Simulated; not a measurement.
# Sr2MoMgO6, r2SCAN: a self-consistent calculation at fixed positions

Program: an electronic-structure code (development build), plane waves with its own PAW datasets. The cell matches entry 4001304 of the Crystallography Open Database, at 1.018 times its volume per atom.

## Input

Lengths are in Å, energies in eV and positions fractional. Keys for the starting density, mixing and convergence are left out.

```yaml
crystal:
  lattice:
    - [-2.8020636, 2.80283806, 3.98494591]
    - [2.80067562, -2.79977042, 3.98494591]
    - [2.80059516, 2.79977042, -3.98494591]
  atoms:
    - { symbol: Sr, position: [0.25154, 0.7515, 0.50284] }
    - { symbol: Sr, position: [0.74846, 0.2485, 0.49716] }
    - { symbol: Mo, position: [0.0, 0.0, 0.0] }
    - { symbol: Mg, position: [0.5, 0.5, 0.0] }
    - { symbol: O, position: [0.23148, 0.2408, 0.97834] }
    - { symbol: O, position: [0.76852, 0.7592, 0.02166] }
    - { symbol: O, position: [0.2188, 0.25862, 0.49278] }
    - { symbol: O, position: [0.7812, 0.74138, 0.50722] }
    - { symbol: O, position: [0.26686, 0.77728, 0.06054] }
    - { symbol: O, position: [0.73314, 0.22272, 0.93946] }
kpoints:
  mp_grid: { grid: [4, 4, 5], shift: [0.0, 0.0, 0.0] }
magnetization:
  spin_polarized: false
scf:
  occupations: { method: fermi_dirac, width: 0.1089 }
  lower_state_search: "off"
hamiltonian:
  pseudopotentials: { kind: paw }
  xc: r2scan
basis:
  ecutwfc: 500
```

## Result

- Free energy: -17428.6636 eV per cell, -1742.8664 eV per atom (its zero depends on the PAW datasets)
- Energy extrapolated to zero smearing: -17428.6635 eV per cell
- Valence electrons: 80
- k-points at the start of the run: 42
- Spin: not polarised

Electrons near each atom are the smooth valence density's integral over a sphere (radii in Å: Sr 1.40, Mo 1.40, Mg 1.40, O 0.95). The spheres may overlap, only waves up to 11 Å⁻¹ are summed, and the values aren't ionic charges.

| Atom | Electrons |
|---|---|
| Sr 1 | 8.02 |
| Sr 2 | 8.02 |
| Mo 3 | 13.35 |
| Mg 4 | 9.98 |
| O 5 | 5.74 |
| O 6 | 5.74 |
| O 7 | 5.75 |
| O 8 | 5.75 |
| O 9 | 5.75 |
| O 10 | 5.75 |

Long-wave Fourier components of the smooth valence density, as the integral over the cell of the density times exp(-iG·r), in electrons:

| h k l | d, Å | Re | Im |
|---|---|---|---|
| 1 0 0 | 4.584 | 4.03 | 0.00 |
| 1 0 -1 | 4.583 | 2.91 | 0.00 |
| 0 1 0 | 4.582 | 3.94 | 0.00 |
| 1 1 -1 | 3.985 | 15.4 | 0.00 |
| 1 -1 0 | 3.962 | 15.2 | 0.00 |
| 0 0 1 | 3.961 | 14.6 | 0.00 |
| 2 0 -1 | 2.810 | 13.3 | 0.00 |
| 1 1 0 | 2.809 | 13.6 | 0.00 |
| 0 2 -1 | 2.809 | 13.6 | 0.00 |
| 1 1 -2 | 2.809 | 12.7 | 0.00 |
| 1 -1 1 | 2.801 | 14.3 | 0.00 |
| 1 -1 -1 | 2.801 | 14.7 | 0.00 |
| 2 1 -1 | 2.401 | 0.36 | 0.00 |
| 2 1 -2 | 2.401 | 0.15 | 0.00 |

This state isn't known to be the ground state.
